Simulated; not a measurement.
# PtI, r2SCAN: a self-consistent calculation at fixed positions

Program: an electronic-structure code (development build), plane waves with its own PAW datasets. The cell is a known structure type with other elements put in, then strained and with its atoms displaced. It was generated, and needn't be a real material.

## Input

Lengths are in Å, energies in eV and positions fractional. Keys for the starting density, mixing and convergence are left out.

```yaml
crystal:
  lattice:
    - [-0.025164, 3.101586, 3.092377]
    - [3.038269, -0.010995, 3.078208]
    - [3.002596, 3.051746, 0.024677]
  atoms:
    - { symbol: Pt, position: [0.470637, 0.501441, 0.550731] }
    - { symbol: I, position: [0.96934, 0.984563, 0.042927] }
kpoints:
  mp_grid: { grid: [5, 5, 5], shift: [0.5, 0.5, 0.0] }
magnetization:
  spin_polarized: false
scf:
  occupations: { method: fermi_dirac }
  lower_state_search: "off"
hamiltonian:
  pseudopotentials: { kind: paw }
  xc: r2scan
basis:
  ecutwfc: 500
```

## Result

- Free energy: -20063.5560 eV per cell, -10031.7780 eV per atom (its zero depends on the PAW datasets)
- Energy extrapolated to zero smearing: -20063.5367 eV per cell
- Valence electrons: 35
- k-points at the start of the run: 63
- Spin: not polarised

Electrons near each atom are the smooth valence density's integral over a sphere (radii in Å: Pt 1.40, I 1.40). The spheres may overlap, only waves up to 11 Å⁻¹ are summed, and the values aren't ionic charges.

| Atom | Electrons |
|---|---|
| Pt 1 | 16.67 |
| I 2 | 14.92 |

Long-wave Fourier components of the smooth valence density, as its integral over the cell times exp(-iG·r), in electrons:

| h k l | d, Å | Re | Im |
|---|---|---|---|
| 1 0 0 | 3.570 | -1.06 | -0.10 |
| 0 1 0 | 3.549 | -1.11 | 1.22 |
| 1 1 1 | 3.531 | -0.93 | 2.00 |
| 0 0 1 | 3.494 | -0.83 | 0.86 |
| 1 0 1 | 3.082 | 21.3 | -2.28 |
| 1 1 0 | 3.073 | 20.8 | 4.85 |
| 0 1 1 | 3.033 | 20.4 | -5.29 |
| 2 1 1 | 2.190 | 14.6 | 1.83 |
| 1 -1 0 | 2.183 | 14.5 | 2.13 |
| 1 2 1 | 2.162 | 14.3 | -0.29 |
| 0 1 -1 | 2.162 | 13.7 | 4.79 |
| 1 0 -1 | 2.155 | 12.8 | 6.69 |
| 1 1 2 | 2.140 | 13.3 | -4.97 |
| 2 0 1 | 1.871 | 0.18 | 0.39 |

This state isn't known to be the ground state.
